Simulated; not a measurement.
# Er2S4Tl2, PBE: a self-consistent calculation at fixed positions

Program: an electronic-structure code (development build), plane waves with its own PAW datasets. The cell matches entry 1527313 of the Crystallography Open Database, at 1.033 times its volume per atom.

## Input

Lengths are in Å, energies in eV and positions fractional. Keys for the starting density, mixing and convergence are left out.

```yaml
crystal:
  lattice:
    - [0.0, 2.3115214, 15.12119575]
    - [4.00368024, 0.0, 0.0]
    - [0.0, -2.3115214, 7.56059788]
  atoms:
    - { symbol: Er, position: [0.0, 0.0, 0.0], spin: 3.0 }
    - { symbol: Er, position: [0.5, 0.5, 0.0], spin: -3.0 }
    - { symbol: S, position: [0.27, 0.0, 0.27], spin: 0.0 }
    - { symbol: S, position: [0.77, 0.5, 0.27], spin: 0.0 }
    - { symbol: S, position: [0.23, 0.5, 0.73], spin: 0.0 }
    - { symbol: S, position: [0.73, 0.0, 0.73], spin: 0.0 }
    - { symbol: Tl, position: [0.0, 0.5, 0.5], spin: 0.0 }
    - { symbol: Tl, position: [0.5, 0.0, 0.5], spin: 0.0 }
kpoints:
  mp_grid: { grid: [3, 5, 5], shift: [0.0, 0.5, 0.0] }
magnetization:
  spin_polarized: true
scf:
  occupations: { method: gaussian, width: 0.0146 }
hamiltonian:
  pseudopotentials: { kind: paw }
  xc: pbe
basis:
  ecutwfc: 420
```

## Result

- Free energy: -50682.1098 eV per cell, -6335.2637 eV per atom (its zero depends on the PAW datasets)
- Energy extrapolated to zero smearing: -50682.1098 eV per cell
- Valence electrons: 94
- k-points at the start of the run: 24
- Spin: collinear
- Total spin moment of the cell: about 0.0 μB

Electrons near each atom are the smooth valence density's integral over a sphere (radii in Å: Er 1.40, S 1.32, Tl 1.40). The spheres may overlap, only waves up to 11 Å⁻¹ are summed, and the values aren't ionic charges. The spin moments are the program's own, from other spheres that don't overlap.

| Atom | Electrons | Spin moment, μB |
|---|---|---|
| Er 1 | 19.88 | 2.77 |
| Er 2 | 19.88 | -2.77 |
| S 3 | 5.36 | -0.02 |
| S 4 | 5.36 | 0.02 |
| S 5 | 5.36 | 0.02 |
| S 6 | 5.36 | -0.02 |
| Tl 7 | 11.13 | -0.01 |
| Tl 8 | 11.13 | 0.01 |

Long-wave Fourier components of the smooth valence density, as its integral over the cell times exp(-iG·r), in electrons:

| h k l | d, Å | Re | Im |
|---|---|---|---|
| 2 0 1 | 7.561 | 25.2 | 0.00 |
| 4 0 2 | 3.780 | 39.0 | 0.00 |
| 1 1 0 | 3.428 | 13.7 | 0.00 |
| 1 -1 0 | 3.428 | 13.7 | 0.00 |
| 0 0 1 | 3.428 | 13.7 | 0.00 |
| 1 1 1 | 3.316 | 33.7 | 0.00 |
| 1 -1 1 | 3.316 | 33.7 | 0.00 |
| 2 0 0 | 3.316 | 33.7 | 0.00 |
| 3 1 1 | 2.958 | 51.4 | 0.00 |
| 3 -1 1 | 2.958 | 51.4 | 0.00 |
| 2 0 2 | 2.958 | 51.4 | 0.00 |
| 3 1 2 | 2.755 | 9.27 | 0.00 |
| 3 -1 2 | 2.755 | 9.27 | 0.00 |
| 4 0 1 | 2.755 | 9.27 | 0.00 |

This state isn't known to be the ground state. An open f shell has many self-consistent states, and a run often ends in a higher one.
